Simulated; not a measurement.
# GaF2Cu, PBE0: a self-consistent calculation at fixed positions

Program: an electronic-structure code (development build), plane waves with its own PAW datasets. The cell is a known structure type with other elements put in, then strained and with its atoms displaced. It was generated, and needn't be a real material.

## Input

Lengths are in Å, energies in eV and positions fractional. Keys for the starting density, mixing and convergence are left out.

```yaml
crystal:
  lattice:
    - [0.812443, -1.441803, -2.744179]
    - [-0.001696, 1.6565, -2.745505]
    - [5.49789, 1.438841, 2.746296]
  atoms:
    - { symbol: Ga, position: [0.50056, 0.484155, 0.485468], spin: 0.0 }
    - { symbol: F, position: [0.129277, 0.100408, 0.335479], spin: 0.0 }
    - { symbol: F, position: [0.857214, 0.891808, 0.653055], spin: 0.0 }
    - { symbol: Cu, position: [0.059605, 0.971677, 0.002267], spin: 1.0 }
kpoints:
  mp_grid: { grid: [4, 4, 2], shift: [0, 0, 0] }
magnetization:
  spin_polarized: true
scf:
  occupations: { method: fermi_dirac }
  lower_state_search: full
hamiltonian:
  pseudopotentials: { kind: paw }
  xc: pbe0
basis:
  ecutwfc: 420
```

## Result

The hybrid ran on the mesh above. Its free energy and density were then corrected to a 7×7×3 mesh, by adding the change that a PBE run showed between the two meshes.

- Free energy: -12021.4756 eV per cell, -3005.3689 eV per atom (its zero depends on the PAW datasets)
- Valence electrons: 46
- Spin: collinear
- Total spin moment of the cell: about 0.7 μB

Electrons near each atom are the smooth valence density's integral over a sphere (radii in Å: Ga 1.40, F 0.96, Cu 1.40). The spheres may overlap, only waves up to 11 Å⁻¹ are summed, and the values aren't ionic charges. The spin moments are the program's own, from other spheres that don't overlap.

| Atom | Electrons | Spin moment, μB |
|---|---|---|
| Ga 1 | 12.20 | 0.16 |
| F 2 | 6.83 | 0.13 |
| F 3 | 6.80 | 0.11 |
| Cu 4 | 18.27 | 0.02 |

Long-wave Fourier components of the smooth valence density, as its integral over the cell times exp(-iG·r), in electrons:

| h k l | d, Å | Re | Im |
|---|---|---|---|
| 0 0 1 | 6.033 | -0.93 | -1.54 |
| 0 0 2 | 3.016 | 19.1 | 0.89 |
| 1 1 -1 | 2.745 | 13.5 | -2.33 |
| 0 1 0 | 2.743 | 13.4 | 1.83 |
| 1 0 0 | 2.742 | 11.2 | -4.81 |
| 0 1 -1 | 2.655 | 22.8 | 2.67 |
| 1 1 0 | 2.654 | 22.5 | -1.83 |
| 1 0 -1 | 2.652 | 24.1 | -5.65 |
| 1 1 -2 | 2.368 | 11.8 | -2.81 |
| 1 0 1 | 2.365 | 10.6 | -4.94 |
| 0 1 1 | 2.365 | 11.7 | 3.07 |
| 0 1 -2 | 2.204 | -3.15 | 3.55 |
| 1 1 1 | 2.202 | -2.92 | -4.79 |
| 1 0 -2 | 2.201 | -4.18 | -2.55 |

This state isn't known to be the ground state.
